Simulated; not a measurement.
# Ta3Ge6, r2SCAN: a self-consistent calculation at fixed positions

Program: an electronic-structure code (development build), plane waves with its own PAW datasets. The cell matches entry 1539265 of the Crystallography Open Database, at 1.007 times its volume per atom.

## Input

Lengths are in Å, energies in eV and positions fractional. Keys for the starting density, mixing and convergence are left out.

```yaml
crystal:
  lattice:
    - [4.97002447, 0.0, 0.0]
    - [-2.48501224, 4.30416349, 0.0]
    - [0.0, 0.0, 7.66855329]
  atoms:
    - { symbol: Ta, position: [0.5, 0.0, 0.5] }
    - { symbol: Ta, position: [0.5, 0.5, 0.83333] }
    - { symbol: Ta, position: [0.0, 0.5, 0.16667] }
    - { symbol: Ge, position: [0.167, 0.334, 0.5] }
    - { symbol: Ge, position: [0.833, 0.167, 0.83333] }
    - { symbol: Ge, position: [0.666, 0.833, 0.16667] }
    - { symbol: Ge, position: [0.833, 0.666, 0.5] }
    - { symbol: Ge, position: [0.167, 0.833, 0.83333] }
    - { symbol: Ge, position: [0.334, 0.167, 0.16667] }
kpoints:
  mp_grid: { grid: [4, 4, 3], shift: [0.0, 0.0, 0.0] }
magnetization:
  spin_polarized: false
scf:
  occupations: { method: cold, width: 0.0172 }
hamiltonian:
  pseudopotentials: { kind: paw }
  xc: r2scan
basis:
  ecutwfc: 500
```

## Result

- Free energy: -55649.9606 eV per cell, -6183.3290 eV per atom (its zero depends on the PAW datasets)
- Energy extrapolated to zero smearing: -55649.9601 eV per cell
- Valence electrons: 123
- k-points at the start of the run: 8
- Spin: not polarised

Electrons near each atom are the smooth valence density's integral over a sphere (radii in Å: Ta 1.40, Ge 1.40). The spheres may overlap, only waves up to 11 Å⁻¹ are summed, and the values aren't ionic charges.

| Atom | Electrons |
|---|---|
| Ta 1 | 10.88 |
| Ta 2 | 10.88 |
| Ta 3 | 10.88 |
| Ge 4 | 12.88 |
| Ge 5 | 12.88 |
| Ge 6 | 12.88 |
| Ge 7 | 12.88 |
| Ge 8 | 12.88 |
| Ge 9 | 12.88 |

Long-wave Fourier components of the smooth valence density, as its integral over the cell times exp(-iG·r), in electrons:

| h k l | d, Å | Re | Im |
|---|---|---|---|
| 0 1 0 | 4.304 | 2.24 | 0.00 |
| 1 0 0 | 4.304 | 2.24 | 0.00 |
| 1 -1 0 | 4.304 | 2.24 | 0.00 |
| 0 1 1 | 3.753 | 5.33 | 0.00 |
| 0 1 -1 | 3.753 | 5.33 | 0.00 |
| 1 0 1 | 3.753 | -2.67 | 4.62 |
| 1 0 -1 | 3.753 | -2.67 | -4.62 |
| 1 -1 1 | 3.753 | -2.67 | -4.62 |
| 1 -1 -1 | 3.753 | -2.67 | 4.62 |
| 0 1 2 | 2.863 | -6.51 | 0.00 |
| 0 1 -2 | 2.863 | -6.51 | 0.00 |
| 1 0 2 | 2.863 | 3.26 | 5.64 |
| 1 0 -2 | 2.863 | 3.26 | -5.64 |
| 1 -1 2 | 2.863 | 3.26 | -5.64 |

This state isn't known to be the ground state.
